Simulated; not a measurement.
# NbSnCu2S4, a composed functional: a self-consistent calculation at fixed positions

Program: an electronic-structure code (development build), plane waves with its own PAW datasets. The cell is a known structure type with other elements put in, at an estimated volume. It was generated, and needn't be a real material.

## Input

Lengths are in Å, energies in eV and positions fractional. Keys for the starting density, mixing and convergence are left out.

```yaml
crystal:
  lattice:
    - [0.0, 5.515965, 0.0]
    - [5.515965, 0.0, 0.0]
    - [2.757982, 2.757982, -5.367879]
  atoms:
    - { symbol: Nb, position: [0.0, 0.0, 0.0] }
    - { symbol: Sn, position: [0.5, 0.5, 0.0] }
    - { symbol: Cu, position: [0.25, 0.75, 0.5] }
    - { symbol: Cu, position: [0.75, 0.25, 0.5] }
    - { symbol: S, position: [0.60342, 0.60342, 0.27356] }
    - { symbol: S, position: [0.39658, 0.87698, 0.72644] }
    - { symbol: S, position: [0.12302, 0.12302, 0.27356] }
    - { symbol: S, position: [0.87698, 0.39658, 0.72644] }
kpoints:
  mp_grid: { grid: [2, 2, 2], shift: [0, 0, 0] }
magnetization:
  spin_polarized: false
scf:
  occupations: { method: gaussian, width: 0.0431 }
hamiltonian:
  pseudopotentials: { kind: paw }
  xc:
    exchange: pbe
    correlation: pbe
    exx: { coeff: 0.353, omega: 0.143 }
basis:
  ecutwfc: 420
```

## Result

The hybrid ran on the mesh above. Its free energy and density were then corrected to a 4×4×4 mesh, by adding the change that a PBE run showed between the two meshes.

- Free energy: -27446.3175 eV per cell, -3430.7897 eV per atom (its zero depends on the PAW datasets)
- Valence electrons: 89
- k-points at the start of the run: 4
- Spin: not polarised

Electrons near each atom are the smooth valence density's integral over a sphere (radii in Å: Nb 1.40, Sn 1.40, Cu 1.40, S 1.32). The spheres may overlap, only waves up to 11 Å⁻¹ are summed, and the values aren't ionic charges.

| Atom | Electrons |
|---|---|
| Nb 1 | 11.32 |
| Sn 2 | 12.52 |
| Cu 3 | 18.81 |
| Cu 4 | 18.81 |
| S 5 | 5.54 |
| S 6 | 5.54 |
| S 7 | 5.54 |
| S 8 | 5.54 |

Long-wave Fourier components of the smooth valence density, as its integral over the cell times exp(-iG·r), in electrons:

| h k l | d, Å | Re | Im |
|---|---|---|---|
| 0 0 1 | 5.368 | -15.8 | 0.00 |
| 0 1 0 | 4.906 | -1.75 | 0.00 |
| 1 0 0 | 4.906 | -1.75 | 0.00 |
| 0 1 1 | 4.906 | -1.75 | 0.00 |
| 1 0 1 | 4.906 | -1.75 | 0.00 |
| 1 1 1 | 3.900 | -13.8 | 0.00 |
| 1 -1 0 | 3.900 | -13.8 | 0.00 |
| 1 1 0 | 3.155 | 45.4 | -11.5 |
| 1 -1 1 | 3.155 | 45.4 | -11.5 |
| 1 -1 -1 | 3.155 | 45.4 | 11.5 |
| 1 1 2 | 3.155 | 45.4 | 11.5 |
| 0 1 -1 | 3.002 | -0.82 | 0.00 |
| 1 0 -1 | 3.002 | -0.82 | 0.00 |
| 0 1 2 | 3.002 | -0.82 | 0.00 |

This state isn't known to be the ground state.
